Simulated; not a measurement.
# Si2C2, r2SCAN: a self-consistent calculation at fixed positions

Program: an electronic-structure code (development build), plane waves with its own PAW datasets. The cell is strained, with displaced atoms. It was generated, and needn't be a real material.

## Input

Lengths are in Å, energies in eV and positions fractional. Keys for the starting density, mixing and convergence are left out.

```yaml
crystal:
  lattice:
    - [-2.038658, 4.294531, 2.23962]
    - [2.085804, 0.090207, 2.106352]
    - [2.168338, 2.20827, 0.007672]
  atoms:
    - { symbol: Si, position: [0.997514, 0.001224, 0.995987] }
    - { symbol: Si, position: [0.491106, 0.50651, 0.99626] }
    - { symbol: C, position: [0.154061, 0.359769, 0.251213] }
    - { symbol: C, position: [0.610488, 0.882222, 0.264233] }
kpoints:
  mp_grid: { grid: [4, 7, 7], shift: [0.0, 0.5, 0.0] }
magnetization:
  spin_polarized: false
scf:
  occupations: { method: methfessel_paxton, width: 0.1825 }
  lower_state_search: "off"
hamiltonian:
  pseudopotentials: { kind: paw }
  xc: r2scan
basis:
  ecutwfc: 500
```

## Result

- Free energy: -1781.7168 eV per cell, -445.4292 eV per atom (its zero depends on the PAW datasets)
- Energy extrapolated to zero smearing: -1781.7168 eV per cell
- Valence electrons: 16
- k-points at the start of the run: 99
- Spin: not polarised

Electrons near each atom are the smooth valence density's integral over a sphere (radii in Å: Si 1.40, C 1.06). The spheres may overlap, only waves up to 11 Å⁻¹ are summed, and the values aren't ionic charges.

| Atom | Electrons |
|---|---|
| Si 1 | 4.44 |
| Si 2 | 5.23 |
| C 3 | 4.44 |
| C 4 | 4.39 |

Long-wave Fourier components of the smooth valence density, as its integral over the cell times exp(-iG·r), in electrons:

| h k l | d, Å | Re | Im |
|---|---|---|---|
| 1 0 0 | 4.949 | -0.71 | -0.75 |
| 1 0 1 | 2.607 | -0.30 | 0.28 |
| 0 1 1 | 2.578 | -0.38 | -0.29 |
| 0 1 0 | 2.518 | 0.18 | -0.21 |
| 1 1 1 | 2.510 | 1.42 | 4.27 |
| 0 0 1 | 2.500 | 0.89 | -4.19 |
| 2 0 0 | 2.474 | 0.65 | -3.91 |
| 1 -1 0 | 2.373 | 1.07 | 3.77 |
| 2 0 1 | 2.152 | -2.55 | 0.46 |
| 1 1 0 | 2.134 | -2.62 | 0.13 |
| 1 -1 -1 | 2.113 | -2.50 | 0.05 |
| 2 1 1 | 2.006 | 0.25 | -0.39 |
| 1 0 -1 | 1.982 | 0.31 | -0.38 |
| 2 -1 0 | 1.893 | 0.50 | -0.66 |

This state isn't known to be the ground state.
